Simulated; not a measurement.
# Sr2O2Cl2, r2SCAN0: a self-consistent calculation at fixed positions

Program: an electronic-structure code (development build), plane waves with its own PAW datasets. The cell is a known structure type with other elements put in, then strained and with its atoms displaced. It was generated, and needn't be a real material.

## Input

Lengths are in Å, energies in eV and positions fractional. Keys for the starting density, mixing and convergence are left out.

```yaml
crystal:
  lattice:
    - [4.027749, -0.072758, 0.019879]
    - [-0.072758, 4.109359, -0.011443]
    - [0.033417, -0.019236, 6.791347]
  atoms:
    - { symbol: Sr, position: [0.012702, 0.506524, 0.176844] }
    - { symbol: Sr, position: [0.511661, 0.998176, 0.811563] }
    - { symbol: O, position: [0.998644, 0.01352, 0.986831] }
    - { symbol: O, position: [0.495962, 0.499439, 0.008062] }
    - { symbol: Cl, position: [0.02192, 0.488714, 0.641706] }
    - { symbol: Cl, position: [0.494883, 0.012687, 0.361695] }
kpoints:
  mp_grid: { grid: [3, 3, 2], shift: [0, 0, 0] }
magnetization:
  spin_polarized: false
scf:
  occupations: { method: fermi_dirac }
hamiltonian:
  pseudopotentials: { kind: paw }
  xc: r2scan0
basis:
  ecutwfc: 500
```

## Result

The hybrid ran on the mesh above. Its free energy and density were then corrected to a 5×5×3 mesh, by adding the change that an r2SCAN run showed between the two meshes.

- Free energy: -10418.0197 eV per cell, -1736.3366 eV per atom (its zero depends on the PAW datasets)
- Valence electrons: 46
- k-points at the start of the run: 10
- Spin: not polarised

Electrons near each atom are the smooth valence density's integral over a sphere (radii in Å: Sr 1.40, O 0.95, Cl 1.28). The spheres may overlap, only waves up to 11 Å⁻¹ are summed, and the values aren't ionic charges.

| Atom | Electrons |
|---|---|
| Sr 1 | 8.18 |
| Sr 2 | 8.16 |
| O 3 | 5.54 |
| O 4 | 5.55 |
| Cl 5 | 6.20 |
| Cl 6 | 6.20 |

Long-wave Fourier components of the smooth valence density, as its integral over the cell times exp(-iG·r), in electrons:

| h k l | d, Å | Re | Im |
|---|---|---|---|
| 0 0 1 | 6.791 | 10.4 | 0.51 |
| 0 1 0 | 4.107 | -0.02 | -0.88 |
| 1 0 0 | 4.026 | -0.05 | -0.95 |
| 0 1 -1 | 3.523 | -0.61 | -4.03 |
| 0 1 1 | 3.506 | -0.33 | 4.20 |
| 1 0 1 | 3.478 | 0.02 | -2.46 |
| 1 0 -1 | 3.448 | 0.87 | 3.07 |
| 0 0 2 | 3.396 | 0.94 | -0.18 |
| 1 -1 0 | 2.928 | -7.01 | 1.38 |
| 1 1 0 | 2.825 | -6.22 | 0.94 |
| 1 -1 1 | 2.699 | 7.60 | 0.51 |
| 1 -1 -1 | 2.678 | 9.42 | 0.48 |
| 0 1 -2 | 2.624 | -0.50 | -12.9 |
| 1 1 1 | 2.611 | 8.80 | -0.14 |

This state isn't known to be the ground state.
